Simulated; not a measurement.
# SrOCN, r2SCAN: a self-consistent calculation at fixed positions

Program: an electronic-structure code (development build), plane waves with its own PAW datasets. The cell is a known structure type with other elements put in, at an estimated volume, with no exact symmetry. It was generated, and needn't be a real material.

## Input

Lengths are in Å, energies in eV and positions fractional. Keys for the starting density, mixing and convergence are left out.

```yaml
crystal:
  lattice:
    - [1.30190757, -3.58781634, -0.05489681]
    - [0.0278216, 1.97145469, -3.33625509]
    - [4.83313716, 3.62510963, 0.02827225]
  atoms:
    - { symbol: Sr, position: [0.467174, 0.509956, 0.484231] }
    - { symbol: O, position: [0.952387, 0.095363, 0.768989] }
    - { symbol: C, position: [0.018237, 0.01158, 0.974805] }
    - { symbol: "N", position: [0.019123, 0.86865, 0.224783] }
kpoints:
  mp_grid: { grid: [5, 5, 3], shift: [0.5, 0.5, 0.5] }
magnetization:
  spin_polarized: false
scf:
  occupations: { method: fermi_dirac }
  lower_state_search: "off"
hamiltonian:
  pseudopotentials: { kind: paw }
  xc: r2scan
basis:
  ecutwfc: 500
```

## Result

- Free energy: -4759.4298 eV per cell, -1189.8574 eV per atom (its zero depends on the PAW datasets)
- Energy extrapolated to zero smearing: -4759.3928 eV per cell
- Valence electrons: 25
- k-points at the start of the run: 38
- Spin: not polarised

Electrons near each atom are the smooth valence density's integral over a sphere (radii in Å: Sr 1.40, O 0.95, C 1.06, N 1.02). The spheres may overlap, only waves up to 11 Å⁻¹ are summed, and the values aren't ionic charges.

| Atom | Electrons |
|---|---|
| Sr 1 | 8.05 |
| O 2 | 6.09 |
| C 3 | 5.03 |
| N 4 | 4.90 |

Long-wave Fourier components of the smooth valence density, as its integral over the cell times exp(-iG·r), in electrons:

| h k l | d, Å | Re | Im |
|---|---|---|---|
| 0 0 1 | 5.660 | -2.90 | 0.58 |
| 0 1 0 | 3.363 | 3.53 | 0.23 |
| 1 0 0 | 3.329 | 5.34 | -0.45 |
| 1 -1 -1 | 3.220 | 4.43 | -2.10 |
| 0 1 1 | 3.189 | 13.2 | 1.79 |
| 1 0 -1 | 3.121 | 9.67 | -0.80 |
| 1 -1 0 | 3.082 | 11.6 | 1.81 |
| 0 0 2 | 2.830 | -1.18 | 1.32 |
| 1 0 1 | 2.671 | 5.00 | 2.20 |
| 0 1 -1 | 2.663 | 1.86 | -2.29 |
| 1 -1 -2 | 2.582 | 2.82 | -1.13 |
| 0 1 2 | 2.421 | -5.65 | 0.22 |
| 1 -1 1 | 2.380 | -6.20 | -0.25 |
| 1 0 -2 | 2.373 | -7.66 | -1.49 |

This state isn't known to be the ground state.
